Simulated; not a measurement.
# F6KRb2Bi, a composed functional: a self-consistent calculation at fixed positions

Program: an electronic-structure code (development build), plane waves with its own PAW datasets. The cell is disordered. It was generated, and needn't be a real material.

## Input

Lengths are in Å, energies in eV and positions fractional. Keys for the starting density, mixing and convergence are left out.

```yaml
crystal:
  lattice:
    - [7.630349, -0.180725, -0.621354]
    - [-0.832385, 5.381004, 0.762422]
    - [-1.035442, -0.252252, 5.421814]
  atoms:
    - { symbol: F, position: [0.340731, 0.22561, 0.587712] }
    - { symbol: F, position: [0.523926, 0.564533, 0.585389] }
    - { symbol: F, position: [0.56563, 0.871783, 0.413339] }
    - { symbol: F, position: [0.380636, 0.73785, 0.170042] }
    - { symbol: F, position: [0.648062, 0.955161, 0.730747] }
    - { symbol: F, position: [0.622797, 0.711875, 0.004949] }
    - { symbol: K, position: [0.893045, 0.708121, 0.635643] }
    - { symbol: Rb, position: [0.774237, 0.24012, 0.151644] }
    - { symbol: Rb, position: [0.2542, 0.233875, 0.05444] }
    - { symbol: Bi, position: [0.340793, 0.796012, 0.725571] }
kpoints:
  mp_grid: { grid: [3, 4, 4], shift: [0.0, 0.0, 0.5] }
magnetization:
  spin_polarized: false
scf:
  occupations: { method: fermi_dirac, width: 0.0864 }
  lower_state_search: "off"
hamiltonian:
  pseudopotentials: { kind: paw }
  xc: { exchange: b88, correlation: lyp }
basis:
  ecutwfc: 420
```

## Result

- Free energy: -25387.7363 eV per cell, -2538.7736 eV per atom (its zero depends on the PAW datasets)
- Energy extrapolated to zero smearing: -25387.6618 eV per cell
- Valence electrons: 84
- k-points at the start of the run: 24
- Spin: not polarised

Electrons near each atom are the smooth valence density's integral over a sphere (radii in Å: F 0.96, K 1.40, Rb 1.40, Bi 1.40). The spheres may overlap, only waves up to 11 Å⁻¹ are summed, and the values aren't ionic charges.

| Atom | Electrons |
|---|---|
| F 1 | 6.62 |
| F 2 | 6.66 |
| F 3 | 6.64 |
| F 4 | 6.62 |
| F 5 | 6.66 |
| F 6 | 6.67 |
| K 7 | 7.83 |
| Rb 8 | 7.44 |
| Rb 9 | 7.46 |
| Bi 10 | 12.55 |

Long-wave Fourier components of the smooth valence density, as its integral over the cell times exp(-iG·r), in electrons:

| h k l | d, Å | Re | Im |
|---|---|---|---|
| 1 0 0 | 7.288 | -30.8 | -2.54 |
| 0 1 0 | 5.388 | 6.21 | 20.4 |
| 0 0 1 | 5.313 | -4.25 | 13.1 |
| 1 0 -1 | 4.915 | 0.96 | 3.99 |
| 1 -1 0 | 4.708 | 0.37 | 15.2 |
| 1 1 0 | 4.034 | -8.08 | -13.5 |
| 1 -1 -1 | 4.001 | -7.05 | 2.93 |
| 0 1 1 | 3.932 | -12.6 | -2.64 |
| 1 0 1 | 3.860 | 7.63 | -3.61 |
| 0 1 -1 | 3.650 | 10.4 | -7.53 |
| 2 0 0 | 3.644 | -6.97 | 9.17 |
| 2 0 -1 | 3.430 | -8.76 | -5.65 |
| 1 1 -1 | 3.348 | 9.30 | -1.12 |
| 2 -1 0 | 3.272 | -6.07 | -17.8 |

This state isn't known to be the ground state.
